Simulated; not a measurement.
# As4Ru8, PBE: a self-consistent calculation at fixed positions

Program: an electronic-structure code (development build), plane waves with its own PAW datasets. The cell is a known structure type with other elements put in, at an estimated volume. It was generated, and needn't be a real material.

## Input

Lengths are in Å, energies in eV and positions fractional. Keys for the starting density, mixing and convergence are left out.

```yaml
crystal:
  lattice:
    - [7.037594, 0.0, 0.0]
    - [0.0, 6.023185, 0.0]
    - [0.0, 0.0, 3.938236]
  atoms:
    - { symbol: As, position: [0.1135, 0.2455, 0.25] }
    - { symbol: As, position: [0.8865, 0.7545, 0.75] }
    - { symbol: As, position: [0.6135, 0.2545, 0.75] }
    - { symbol: As, position: [0.3865, 0.7455, 0.25] }
    - { symbol: Ru, position: [0.0736, 0.8585, 0.25] }
    - { symbol: Ru, position: [0.9264, 0.1415, 0.75] }
    - { symbol: Ru, position: [0.5736, 0.6415, 0.75] }
    - { symbol: Ru, position: [0.4264, 0.3585, 0.25] }
    - { symbol: Ru, position: [0.8414, 0.478, 0.25] }
    - { symbol: Ru, position: [0.1586, 0.522, 0.75] }
    - { symbol: Ru, position: [0.3414, 0.022, 0.75] }
    - { symbol: Ru, position: [0.6586, 0.978, 0.25] }
kpoints:
  mp_grid: { grid: [3, 3, 5], shift: [0.5, 0.5, 0.5] }
magnetization:
  spin_polarized: false
scf:
  occupations: { method: fermi_dirac }
  lower_state_search: "off"
hamiltonian:
  pseudopotentials: { kind: paw }
  xc: pbe
basis:
  ecutwfc: 420
```

## Result

- Free energy: -66453.8750 eV per cell, -5537.8229 eV per atom (its zero depends on the PAW datasets)
- Energy extrapolated to zero smearing: -66453.6453 eV per cell
- Valence electrons: 188
- k-points at the start of the run: 12
- Spin: not polarised

Electrons near each atom are the smooth valence density's integral over a sphere (radii in Å: As 1.40, Ru 1.40). The spheres may overlap, only waves up to 11 Å⁻¹ are summed, and the values aren't ionic charges.

| Atom | Electrons |
|---|---|
| As 1 | 14.99 |
| As 2 | 14.99 |
| As 3 | 14.99 |
| As 4 | 14.99 |
| Ru 5 | 15.63 |
| Ru 6 | 15.63 |
| Ru 7 | 15.63 |
| Ru 8 | 15.63 |
| Ru 9 | 15.24 |
| Ru 10 | 15.24 |
| Ru 11 | 15.24 |
| Ru 12 | 15.24 |

Long-wave Fourier components of the smooth valence density, as the integral over the cell of the density times exp(-iG·r), in electrons:

| h k l | d, Å | Re | Im |
|---|---|---|---|
| 1 1 0 | 4.576 | 2.37 | 0.00 |
| 1 -1 0 | 4.576 | 2.37 | 0.00 |
| 2 0 0 | 3.519 | 14.9 | 0.00 |
| 1 0 1 | 3.437 | -11.6 | 0.00 |
| 1 0 -1 | 3.437 | 11.6 | 0.00 |
| 2 1 0 | 3.038 | -10.7 | 0.00 |
| 2 -1 0 | 3.038 | 10.7 | 0.00 |
| 0 2 0 | 3.012 | -10.7 | 0.00 |
| 1 1 1 | 2.985 | -6.39 | 0.00 |
| 1 1 -1 | 2.985 | 6.39 | 0.00 |
| 1 -1 1 | 2.985 | 6.39 | 0.00 |
| 1 -1 -1 | 2.985 | -6.39 | 0.00 |
| 1 2 0 | 2.769 | 6.10 | 0.00 |
| 1 -2 0 | 2.769 | -6.10 | 0.00 |

This state isn't known to be the ground state.
